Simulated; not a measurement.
# Ga2Zr4, a composed functional: a self-consistent calculation at fixed positions

Program: an electronic-structure code (development build), plane waves with its own PAW datasets. The cell is a crystal's, with a point defect. It was generated, and needn't be a real material.

## Input

Lengths are in Å, energies in eV and positions fractional. Keys for the starting density, mixing and convergence are left out.

```yaml
crystal:
  lattice:
    - [-0.004879, -0.020148, 5.452868]
    - [3.328585, -3.352137, 2.735854]
    - [3.353365, 3.372038, -2.741873]
  atoms:
    - { symbol: Ga, position: [0.239901, 0.012629, 0.966432] }
    - { symbol: Zr, position: [0.736335, 0.986736, 0.966203] }
    - { symbol: Ga, position: [0.662738, 0.506019, 0.804027] }
    - { symbol: Zr, position: [0.142047, 0.195495, 0.506155] }
    - { symbol: Zr, position: [0.397939, 0.462122, 0.210776] }
    - { symbol: Zr, position: [0.839217, 0.770547, 0.427971] }
kpoints:
  mp_grid: { grid: [4, 4, 4], shift: [0.5, 0.5, 0.0] }
magnetization:
  spin_polarized: false
scf:
  occupations: { method: fermi_dirac }
  lower_state_search: "off"
hamiltonian:
  pseudopotentials: { kind: paw }
  xc: { exchange: { rpw86: 0.42, slater: 0.58 }, correlation: pbesol }
basis:
  ecutwfc: 420
```

## Result

- Free energy: -23956.0148 eV per cell, -3992.6691 eV per atom (its zero depends on the PAW datasets)
- Energy extrapolated to zero smearing: -23955.9151 eV per cell
- Valence electrons: 74
- k-points at the start of the run: 32
- Spin: not polarised

Electrons near each atom are the smooth valence density's integral over a sphere (radii in Å: Ga 1.40, Zr 1.40). The spheres may overlap, only waves up to 11 Å⁻¹ are summed, and the values aren't ionic charges.

| Atom | Electrons |
|---|---|
| Ga 1 | 12.41 |
| Zr 2 | 10.44 |
| Ga 3 | 12.03 |
| Zr 4 | 10.19 |
| Zr 5 | 10.05 |
| Zr 6 | 10.17 |

Long-wave Fourier components of the smooth valence density, as its integral over the cell times exp(-iG·r), in electrons:

| h k l | d, Å | Re | Im |
|---|---|---|---|
| 0 0 1 | 4.747 | 8.59 | 2.50 |
| 0 1 0 | 4.718 | 4.38 | -1.37 |
| 1 1 -1 | 4.245 | -6.57 | -3.86 |
| 1 0 -1 | 4.228 | -3.06 | 0.17 |
| 1 1 0 | 4.221 | -1.73 | -7.33 |
| 1 0 0 | 4.215 | -2.66 | 2.28 |
| 0 1 -1 | 3.352 | 6.87 | -0.44 |
| 0 1 1 | 3.341 | 9.50 | 0.19 |
| 2 1 -1 | 2.726 | 10.1 | -1.65 |
| 1 1 -2 | 2.639 | -16.9 | -0.98 |
| 1 0 -2 | 2.632 | 19.9 | -8.42 |
| 1 2 -1 | 2.627 | 16.4 | 0.51 |
| 1 0 1 | 2.622 | -14.7 | -2.97 |
| 1 1 1 | 2.621 | 20.0 | -1.36 |

This state isn't known to be the ground state.
